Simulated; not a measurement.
# Au2Pt2I6, r2SCAN: a self-consistent calculation at fixed positions

Program: an electronic-structure code (development build), plane waves with its own PAW datasets. The cell is a known structure type with other elements put in, then strained and with its atoms displaced. It was generated, and needn't be a real material.

## Input

Lengths are in Å, energies in eV and positions fractional. Keys for the starting density, mixing and convergence are left out.

```yaml
crystal:
  lattice:
    - [3.304886, 3.944547, 5.82727]
    - [3.136385, -3.6695, 5.738705]
    - [8.278681, 0.185347, 0.031681]
  atoms:
    - { symbol: Au, position: [0.989578, 0.997781, 0.003788] }
    - { symbol: Au, position: [0.51521, 0.507063, 0.458452] }
    - { symbol: Pt, position: [0.71373, 0.760238, 0.764528] }
    - { symbol: Pt, position: [0.256483, 0.255437, 0.242153] }
    - { symbol: I, position: [0.283352, 0.808467, 0.177685] }
    - { symbol: I, position: [0.206815, 0.729503, 0.825797] }
    - { symbol: I, position: [0.737854, 0.18572, 0.820829] }
    - { symbol: I, position: [0.81996, 0.278176, 0.184634] }
    - { symbol: I, position: [0.723543, 0.715069, 0.34991] }
    - { symbol: I, position: [0.283187, 0.284322, 0.650022] }
kpoints:
  mp_grid: { grid: [3, 3, 3], shift: [0.5, 0.5, 0.0] }
magnetization:
  spin_polarized: false
scf:
  occupations: { method: fermi_dirac, width: 0.0364 }
  lower_state_search: "off"
hamiltonian:
  pseudopotentials: { kind: paw }
  xc: r2scan
basis:
  ecutwfc: 500
```

## Result

- Free energy: -96559.7652 eV per cell, -9655.9765 eV per atom (its zero depends on the PAW datasets)
- Energy extrapolated to zero smearing: -96559.7119 eV per cell
- Valence electrons: 176
- k-points at the start of the run: 14
- Spin: not polarised

Electrons near each atom are the smooth valence density's integral over a sphere (radii in Å: Au 1.40, Pt 1.40, I 1.40). The spheres may overlap, only waves up to 11 Å⁻¹ are summed, and the values aren't ionic charges.

| Atom | Electrons |
|---|---|
| Au 1 | 18.16 |
| Au 2 | 17.96 |
| Pt 3 | 16.46 |
| Pt 4 | 16.46 |
| I 5 | 15.01 |
| I 6 | 15.14 |
| I 7 | 15.08 |
| I 8 | 15.10 |
| I 9 | 15.12 |
| I 10 | 15.04 |

Long-wave Fourier components of the smooth valence density, as its integral over the cell times exp(-iG·r), in electrons:

| h k l | d, Å | Re | Im |
|---|---|---|---|
| 0 0 1 | 7.215 | 11.2 | -5.25 |
| 1 0 0 | 6.419 | -3.71 | 1.82 |
| 0 1 0 | 6.285 | 0.68 | 1.24 |
| 1 1 1 | 6.232 | 3.91 | -0.78 |
| 1 1 0 | 5.769 | 25.1 | -5.78 |
| 1 0 1 | 5.705 | 28.8 | -1.03 |
| 0 1 1 | 5.441 | 28.6 | 7.71 |
| 0 1 -1 | 4.254 | 43.3 | -4.74 |
| 1 0 -1 | 4.217 | 40.8 | -0.95 |
| 1 1 2 | 4.087 | 25.1 | 10.6 |
| 2 1 1 | 3.885 | 27.2 | 3.73 |
| 1 -1 0 | 3.803 | 30.2 | 6.51 |
| 1 2 1 | 3.743 | 27.5 | 5.03 |
| 1 1 -1 | 3.707 | 55.0 | 3.59 |

This state isn't known to be the ground state.
